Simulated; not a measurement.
# Al2Li, a composed functional: a self-consistent calculation at fixed positions

Program: an electronic-structure code (development build), plane waves with its own PAW datasets. The cell is a known structure type with other elements put in, then strained and with its atoms displaced. It was generated, and needn't be a real material.

## Input

Lengths are in Å, energies in eV and positions fractional. Keys for the starting density, mixing and convergence are left out.

```yaml
crystal:
  lattice:
    - [0.019229, 2.654234, 2.659912]
    - [2.597943, 0.0394, 2.639742]
    - [2.620951, 2.657072, 0.016392]
  atoms:
    - { symbol: Al, position: [0.280764, 0.225884, 0.229433] }
    - { symbol: Al, position: [0.73587, 0.744843, 0.751588] }
    - { symbol: Li, position: [0.038544, 0.982823, 0.981281] }
kpoints:
  mp_grid: { grid: [6, 6, 6], shift: [0.5, 0.5, 0.0] }
magnetization:
  spin_polarized: false
scf:
  occupations: { method: fermi_dirac }
  lower_state_search: "off"
hamiltonian:
  pseudopotentials: { kind: paw }
  xc:
    exchange: { pbe: { weight: 1.0, kappa: 0.798, mu: 0.2014 } }
    correlation: pbe
basis:
  ecutwfc: 420
```

## Result

- Free energy: -1271.7552 eV per cell, -423.9184 eV per atom (its zero depends on the PAW datasets)
- Energy extrapolated to zero smearing: -1271.7447 eV per cell
- Valence electrons: 9
- k-points at the start of the run: 108
- Spin: not polarised

Electrons near each atom are the smooth valence density's integral over a sphere (radii in Å: Al 1.40, Li 1.40). The spheres may overlap, only waves up to 11 Å⁻¹ are summed, and the values aren't ionic charges.

| Atom | Electrons |
|---|---|
| Al 1 | 2.50 |
| Al 2 | 2.51 |
| Li 3 | 4.21 |

Long-wave Fourier components of the smooth valence density, as its integral over the cell times exp(-iG·r), in electrons:

| h k l | d, Å | Re | Im |
|---|---|---|---|
| 1 1 1 | 3.061 | 1.98 | -0.04 |
| 0 0 1 | 3.036 | 2.03 | 0.24 |
| 1 0 0 | 3.030 | 1.69 | -0.47 |
| 0 1 0 | 3.000 | 2.00 | 0.22 |
| 1 1 0 | 2.641 | 1.30 | -0.27 |
| 1 0 1 | 2.635 | 1.31 | -0.23 |
| 0 1 1 | 2.600 | 1.33 | 0.34 |
| 2 1 1 | 1.879 | 1.02 | -0.36 |
| 1 1 2 | 1.866 | 1.07 | 0.09 |
| 1 0 -1 | 1.854 | 0.97 | -0.45 |
| 0 1 -1 | 1.853 | 1.08 | -0.02 |
| 1 2 1 | 1.851 | 1.06 | 0.06 |
| 1 -1 0 | 1.836 | 0.98 | -0.43 |
| 2 1 2 | 1.601 | 1.27 | -0.17 |

This state isn't known to be the ground state.
